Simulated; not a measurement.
# BrBiO4Yb, PBE +U: a self-consistent calculation at fixed positions

Program: an electronic-structure code (development build), plane waves with its own PAW datasets. The cell is a crystal's, with a point defect. It was generated, and needn't be a real material.

## Input

Lengths are in Å, energies in eV and positions fractional. Keys for the starting density, mixing and convergence are left out.

```yaml
crystal:
  lattice:
    - [3.930356, -0.047178, -0.046108]
    - [-0.047178, 3.882371, -0.023911]
    - [-0.109372, -0.05672, 9.115644]
  atoms:
    - { symbol: Br, position: [0.976897, 0.979625, 0.501085] }
    - { symbol: Bi, position: [0.563917, 0.575755, 0.274377] }
    - { symbol: O, position: [0.506387, 0.077451, 0.838551] }
    - { symbol: O, position: [0.036621, 0.508124, 0.840949] }
    - { symbol: O, position: [0.479523, 0.01673, 0.1346] }
    - { symbol: O, position: [0.984991, 0.434382, 0.137306] }
    - { symbol: Yb, position: [0.964765, 0.974371, 0.038161] }
kpoints:
  mp_grid: { grid: [5, 5, 2], shift: [0.5, 0.5, 0.5] }
magnetization:
  spin_polarized: false
scf:
  occupations: { method: fermi_dirac }
hamiltonian:
  pseudopotentials: { kind: paw }
  xc: pbe
  hubbard:
    projectors: all-electron-ortho-atomic
    sites: [{ species: Yb, l: f, u: 3.85, j: 0.75 }]
total_charge: -2
basis:
  ecutwfc: 420
```

## Result

- Free energy: -31226.0452 eV per cell, -4460.8636 eV per atom (its zero depends on the PAW datasets)
- Energy extrapolated to zero smearing: -31225.9514 eV per cell
- Valence electrons: 72
- k-points at the start of the run: 25
- Spin: not polarised

Electrons near each atom are the smooth valence density's integral over a sphere (radii in Å: Br 1.40, Bi 1.40, O 0.95, Yb 1.40). The spheres may overlap, only waves up to 11 Å⁻¹ are summed, and the values aren't ionic charges.

| Atom | Electrons |
|---|---|
| Br 1 | 6.13 |
| Bi 2 | 12.90 |
| O 3 | 5.34 |
| O 4 | 5.35 |
| O 5 | 5.76 |
| O 6 | 5.78 |
| Yb 7 | 22.62 |

Eigenvalues of the Hubbard occupation matrices (for one spin):

- Yb 7 4f: 0.91 0.97 0.98 0.98 0.98 0.99 0.99

Long-wave Fourier components of the smooth valence density, as its integral over the cell times exp(-iG·r), in electrons:

| h k l | d, Å | Re | Im |
|---|---|---|---|
| 0 0 1 | 9.113 | 27.7 | -17.6 |
| 0 0 2 | 4.557 | 5.83 | -6.78 |
| 1 0 0 | 3.929 | 13.4 | 7.46 |
| 0 1 0 | 3.881 | 13.7 | 3.32 |
| 1 0 -1 | 3.639 | 9.54 | -1.85 |
| 0 1 -1 | 3.587 | 10.1 | -4.16 |
| 1 0 1 | 3.577 | 19.8 | 6.05 |
| 0 1 1 | 3.554 | 19.4 | 2.09 |
| 0 0 3 | 3.038 | -3.33 | -7.90 |
| 1 0 -2 | 3.011 | 22.8 | 10.9 |
| 0 1 -2 | 2.974 | 24.5 | 11.1 |
| 1 0 2 | 2.941 | 25.0 | -8.53 |
| 0 1 2 | 2.936 | 23.3 | -9.95 |
| 1 -1 0 | 2.795 | 9.18 | 0.82 |

This state isn't known to be the ground state.
